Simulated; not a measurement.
# Dy2Mg2F8, a composed functional: a self-consistent calculation at fixed positions

Program: an electronic-structure code (development build), plane waves with its own PAW datasets. The cell is a known structure type with other elements put in, at an estimated volume. It was generated, and needn't be a real material.

## Input

Lengths are in Å, energies in eV and positions fractional. Keys for the starting density, mixing and convergence are left out.

```yaml
crystal:
  lattice:
    - [3.91431671, 0.0, 0.0]
    - [1.95715885, -6.87860749, 0.0]
    - [0.0, 0.0, -5.5242872]
  atoms:
    - { symbol: Dy, position: [0.85166, 0.29668, 0.46223] }
    - { symbol: Dy, position: [0.14834, 0.70332, 0.96223] }
    - { symbol: Mg, position: [0.41439, 0.17122, 0.0] }
    - { symbol: Mg, position: [0.58561, 0.82878, 0.5] }
    - { symbol: F, position: [0.30408, 0.39184, 0.1956] }
    - { symbol: F, position: [0.69592, 0.60816, 0.6956] }
    - { symbol: F, position: [0.33451, 0.33098, 0.7337] }
    - { symbol: F, position: [0.66549, 0.66902, 0.2337] }
    - { symbol: F, position: [0.47488, 0.05024, 0.3098] }
    - { symbol: F, position: [0.52512, 0.94976, 0.8098] }
    - { symbol: F, position: [0.92137, 0.15726, 0.0084] }
    - { symbol: F, position: [0.07863, 0.84274, 0.5084] }
kpoints:
  mp_grid: { grid: [5, 3, 3], shift: [0.0, 0.0, 0.5] }
magnetization:
  spin_polarized: false
scf:
  occupations: { method: fermi_dirac }
  lower_state_search: standard
hamiltonian:
  pseudopotentials: { kind: paw }
  xc: { exchange: r2scan, correlation: pbe }
basis:
  ecutwfc: 500
```

## Result

- Free energy: -31576.7481 eV per cell, -2631.3957 eV per atom (its zero depends on the PAW datasets)
- Energy extrapolated to zero smearing: -31576.3696 eV per cell
- Valence electrons: 116
- k-points at the start of the run: 16
- Spin: not polarised

Electrons near each atom are the smooth valence density's integral over a sphere (radii in Å: Dy 1.40, Mg 1.40, F 0.96). The spheres may overlap, only waves up to 11 Å⁻¹ are summed, and the values aren't ionic charges.

| Atom | Electrons |
|---|---|
| Dy 1 | 17.83 |
| Dy 2 | 17.83 |
| Mg 3 | 10.86 |
| Mg 4 | 10.86 |
| F 5 | 6.82 |
| F 6 | 6.82 |
| F 7 | 6.81 |
| F 8 | 6.81 |
| F 9 | 6.85 |
| F 10 | 6.85 |
| F 11 | 6.81 |
| F 12 | 6.81 |

Long-wave Fourier components of the smooth valence density, as its integral over the cell times exp(-iG·r), in electrons:

| h k l | d, Å | Re | Im |
|---|---|---|---|
| 0 1 0 | 6.879 | 1.46 | 0.00 |
| 0 1 1 | 4.307 | -7.71 | 3.94 |
| 0 1 -1 | 4.307 | 7.71 | 3.94 |
| 1 0 0 | 3.765 | -7.45 | 0.00 |
| 1 1 0 | 3.765 | -7.45 | 0.00 |
| 0 2 0 | 3.439 | -30.4 | 0.00 |
| 1 0 1 | 3.111 | 3.25 | -24.4 |
| 1 0 -1 | 3.111 | -3.25 | -24.4 |
| 1 1 1 | 3.111 | -3.25 | 24.4 |
| 1 1 -1 | 3.111 | 3.25 | 24.4 |
| 1 2 0 | 2.977 | -11.8 | 0.00 |
| 1 -1 0 | 2.977 | -11.8 | 0.00 |
| 0 2 1 | 2.920 | -2.49 | -30.4 |
| 0 2 -1 | 2.920 | 2.49 | -30.4 |

This state isn't known to be the ground state.
